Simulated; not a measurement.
# Cl6Cr2K2, r2SCAN: a self-consistent calculation at fixed positions

Program: an electronic-structure code (development build), plane waves with its own PAW datasets. The cell is a known structure type with other elements put in, then strained and with its atoms displaced. It was generated, and needn't be a real material.

## Input

Lengths are in Å, energies in eV and positions fractional. Keys for the starting density, mixing and convergence are left out.

```yaml
crystal:
  lattice:
    - [-3.434757, 3.427182, 4.553538]
    - [3.418332, -3.42701, 4.541016]
    - [3.460414, 3.452667, -4.553408]
  atoms:
    - { symbol: Cl, position: [0.751424, 0.267186, 0.525998] }
    - { symbol: Cl, position: [0.290089, 0.737114, 0.521896] }
    - { symbol: Cr, position: [0.508857, 0.025771, 0.506639] }
    - { symbol: Cr, position: [0.997254, 0.48622, 0.505489] }
    - { symbol: K, position: [0.264989, 0.234902, 0.014299] }
    - { symbol: K, position: [0.756325, 0.765264, 0.007679] }
    - { symbol: Cl, position: [0.718289, 0.203971, 0.961506] }
    - { symbol: Cl, position: [0.232454, 0.289014, 0.505512] }
    - { symbol: Cl, position: [0.276374, 0.737679, 0.031517] }
    - { symbol: Cl, position: [0.767426, 0.722546, 0.506018] }
kpoints:
  mp_grid: { grid: [4, 4, 4], shift: [0.5, 0.0, 0.0] }
magnetization:
  spin_polarized: false
scf:
  occupations: { method: methfessel_paxton, width: 0.2203 }
  lower_state_search: "off"
hamiltonian:
  pseudopotentials: { kind: paw }
  xc: r2scan
basis:
  ecutwfc: 500
```

## Result

- Free energy: -16362.0604 eV per cell, -1636.2060 eV per atom (its zero depends on the PAW datasets)
- Energy extrapolated to zero smearing: -16362.0423 eV per cell
- Valence electrons: 88
- k-points at the start of the run: 32
- Spin: not polarised

Electrons near each atom are the smooth valence density's integral over a sphere (radii in Å: Cl 1.28, Cr 1.40, K 1.40). The spheres may overlap, only waves up to 11 Å⁻¹ are summed, and the values aren't ionic charges.

| Atom | Electrons |
|---|---|
| Cl 1 | 6.47 |
| Cl 2 | 6.33 |
| Cr 3 | 13.52 |
| Cr 4 | 13.65 |
| K 5 | 7.81 |
| K 6 | 7.82 |
| Cl 7 | 6.35 |
| Cl 8 | 6.42 |
| Cl 9 | 6.31 |
| Cl 10 | 6.33 |

Long-wave Fourier components of the smooth valence density, as its integral over the cell times exp(-iG·r), in electrons:

| h k l | d, Å | Re | Im |
|---|---|---|---|
| 1 0 -1 | 5.496 | 0.64 | -0.79 |
| 1 0 0 | 5.487 | -2.59 | 1.03 |
| 0 1 -1 | 5.487 | 3.72 | 2.87 |
| 0 1 0 | 5.477 | -1.01 | -2.60 |
| 0 0 1 | 4.883 | -20.6 | 2.19 |
| 1 -1 0 | 4.846 | -20.5 | 2.07 |
| 1 1 -1 | 4.547 | 19.6 | 1.35 |
| 1 -1 1 | 3.440 | 23.2 | -2.89 |
| 1 -1 -1 | 3.439 | 23.3 | 2.44 |
| 1 1 -2 | 3.332 | -22.7 | 1.06 |
| 1 1 0 | 3.323 | -22.9 | 2.54 |
| 2 0 -1 | 3.320 | -23.1 | 0.06 |
| 0 2 -1 | 3.312 | -22.2 | -1.94 |
| 1 0 -2 | 2.925 | 1.68 | 0.41 |

This state isn't known to be the ground state.
